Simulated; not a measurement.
# Yb2K4, r2SCAN: a self-consistent calculation at fixed positions

Program: an electronic-structure code (development build), plane waves with its own PAW datasets. The cell is a known structure type with other elements put in, at an estimated volume. It was generated, and needn't be a real material.

## Input

Lengths are in Å, energies in eV and positions fractional. Keys for the starting density, mixing and convergence are left out.

```yaml
crystal:
  lattice:
    - [0.0, 4.6255282, 4.6255282]
    - [4.6255282, 0.0, 4.6255282]
    - [4.6255282, 4.6255282, 0.0]
  atoms:
    - { symbol: Yb, position: [0.0, 0.0, 0.0], spin: 1.0 }
    - { symbol: Yb, position: [0.25, 0.25, 0.25], spin: 1.0 }
    - { symbol: K, position: [0.625, 0.625, 0.625] }
    - { symbol: K, position: [0.125, 0.625, 0.625] }
    - { symbol: K, position: [0.625, 0.625, 0.125] }
    - { symbol: K, position: [0.625, 0.125, 0.625] }
kpoints:
  mp_grid: { grid: [4, 4, 4], shift: [0.0, 0.0, 0.0] }
magnetization:
  spin_polarized: true
scf:
  occupations: { method: fermi_dirac }
  lower_state_search: "off"
hamiltonian:
  pseudopotentials: { kind: paw }
  xc: r2scan
basis:
  ecutwfc: 500
```

## Result

- Free energy: -33776.6404 eV per cell, -5629.4401 eV per atom (its zero depends on the PAW datasets)
- Energy extrapolated to zero smearing: -33776.4980 eV per cell
- Valence electrons: 84
- k-points at the start of the run: 8
- Spin: collinear
- Total spin moment of the cell: about 1.3 μB

Electrons near each atom are the smooth valence density's integral over a sphere (radii in Å: Yb 1.40, K 1.40). The spheres may overlap, only waves up to 11 Å⁻¹ are summed, and the values aren't ionic charges. The spin moments are the program's own, from other spheres that don't overlap.

| Atom | Electrons | Spin moment, μB |
|---|---|---|
| Yb 1 | 21.98 | 0.16 |
| Yb 2 | 21.98 | 0.16 |
| K 3 | 7.95 | 0.05 |
| K 4 | 7.95 | 0.05 |
| K 5 | 7.95 | 0.05 |
| K 6 | 7.95 | 0.05 |

Long-wave Fourier components of the smooth valence density, as its integral over the cell times exp(-iG·r), in electrons:

| h k l | d, Å | Re | Im |
|---|---|---|---|
| 0 0 1 | 5.341 | 10.8 | -10.8 |
| 0 1 0 | 5.341 | 10.8 | -10.8 |
| 1 0 0 | 5.341 | 10.8 | -10.8 |
| 1 1 1 | 5.341 | 10.8 | 10.8 |
| 1 2 1 | 3.271 | 34.3 | 0.00 |
| 2 1 1 | 3.271 | 34.3 | 0.00 |
| 0 1 -1 | 3.271 | 34.3 | 0.00 |
| 1 0 -1 | 3.271 | 34.3 | 0.00 |
| 1 1 2 | 3.271 | 34.3 | 0.00 |
| 1 -1 0 | 3.271 | 34.3 | 0.00 |
| 0 1 2 | 2.789 | 22.4 | 22.4 |
| 0 2 1 | 2.789 | 22.4 | 22.4 |
| 1 0 2 | 2.789 | 22.4 | 22.4 |
| 1 1 -1 | 2.789 | 22.4 | -22.4 |

A later search on this cell and these settings reached a state 18 meV per atom lower, so the state above isn't the ground state.
